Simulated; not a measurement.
# Nb2Cu4Se8K2, PBE: a self-consistent calculation at fixed positions

Program: an electronic-structure code (development build), plane waves with its own PAW datasets. The cell is a slab in vacuum. It was generated, and needn't be a real material.

## Input

Lengths are in Å, energies in eV and positions fractional. Keys for the starting density, mixing and convergence are left out.

```yaml
crystal:
  lattice:
    - [9.590909, 0.0, 0.0]
    - [-1.857246, 9.722855, 0.0]
    - [0.0, 0.0, 20.3990246]
  atoms:
    - { symbol: Nb, position: [0.518033, 0.298321, 0.54428393] }
    - { symbol: Nb, position: [0.110714, 0.825147, 0.48244381] }
    - { symbol: Cu, position: [0.969801, 0.005339, 0.40925639] }
    - { symbol: Cu, position: [0.305444, 0.069918, 0.51872443] }
    - { symbol: Se, position: [0.563062, 0.083403, 0.5174402] }
    - { symbol: Se, position: [0.227942, 0.000539, 0.40632859] }
    - { symbol: K, position: [0.502505, 0.716063, 0.55723766] }
    - { symbol: K, position: [0.961563, 0.464271, 0.58353328] }
    - { symbol: Se, position: [0.62788, 0.465264, 0.46755919] }
    - { symbol: Se, position: [0.167836, 0.609727, 0.45249489] }
    - { symbol: Cu, position: [0.68193, 0.236758, 0.43849724] }
    - { symbol: Cu, position: [0.946025, 0.890309, 0.59212716] }
    - { symbol: Se, position: [0.9419, 0.23908, 0.43705609] }
    - { symbol: Se, position: [0.852276, 0.832181, 0.48400854] }
    - { symbol: Se, position: [0.263146, 0.295338, 0.54067535] }
    - { symbol: Se, position: [0.198843, 0.885585, 0.59367141] }
kpoints:
  mp_grid: { grid: [2, 2, 1], shift: [0.0, 0.0, 0.0] }
magnetization:
  spin_polarized: false
scf:
  occupations: { method: fermi_dirac }
hamiltonian:
  pseudopotentials: { kind: paw }
  xc: pbe
basis:
  ecutwfc: 420
efield:
  axis: 3
  dipole_correction: true
```

## Result

- Free energy: -82437.4357 eV per cell, -5152.3397 eV per atom (its zero depends on the PAW datasets)
- Energy extrapolated to zero smearing: -82437.2792 eV per cell
- Valence electrons: 248
- k-points at the start of the run: 4
- Spin: not polarised

Electrons near each atom are the smooth valence density's integral over a sphere (radii in Å: Nb 1.40, Cu 1.40, Se 1.40, K 1.40). The spheres may overlap, only waves up to 11 Å⁻¹ are summed, and the values aren't ionic charges.

| Atom | Electrons |
|---|---|
| Nb 1 | 11.49 |
| Nb 2 | 11.48 |
| Cu 3 | 18.39 |
| Cu 4 | 18.69 |
| Se 5 | 15.23 |
| Se 6 | 15.06 |
| K 7 | 7.78 |
| K 8 | 7.78 |
| Se 9 | 15.06 |
| Se 10 | 15.00 |
| Cu 11 | 18.41 |
| Cu 12 | 18.29 |
| Se 13 | 14.84 |
| Se 14 | 15.09 |
| Se 15 | 15.03 |
| Se 16 | 15.12 |

Long-wave Fourier components of the smooth valence density, as its integral over the cell times exp(-iG·r), in electrons:

| h k l | d, Å | Re | Im |
|---|---|---|---|
| 0 0 1 | 20.399 | -227 | -5.23 |
| 0 0 2 | 10.200 | 172 | 10.2 |
| 0 1 0 | 9.723 | 60.6 | -17.7 |
| 1 0 0 | 9.421 | 30.6 | -19.2 |
| 0 1 1 | 8.777 | -65.9 | 15.2 |
| 0 1 -1 | 8.777 | -38.7 | 21.3 |
| 1 0 1 | 8.553 | -13.8 | 8.30 |
| 1 0 -1 | 8.553 | -32.2 | 24.5 |
| 1 -1 0 | 7.506 | 13.2 | -63.7 |
| 1 -1 1 | 7.044 | -2.71 | 62.9 |
| 1 -1 -1 | 7.044 | -18.6 | 53.9 |
| 0 1 2 | 7.038 | 52.6 | -15.5 |
| 0 1 -2 | 7.038 | 9.25 | -23.0 |
| 1 0 2 | 6.920 | -14.5 | 6.30 |

This state isn't known to be the ground state.
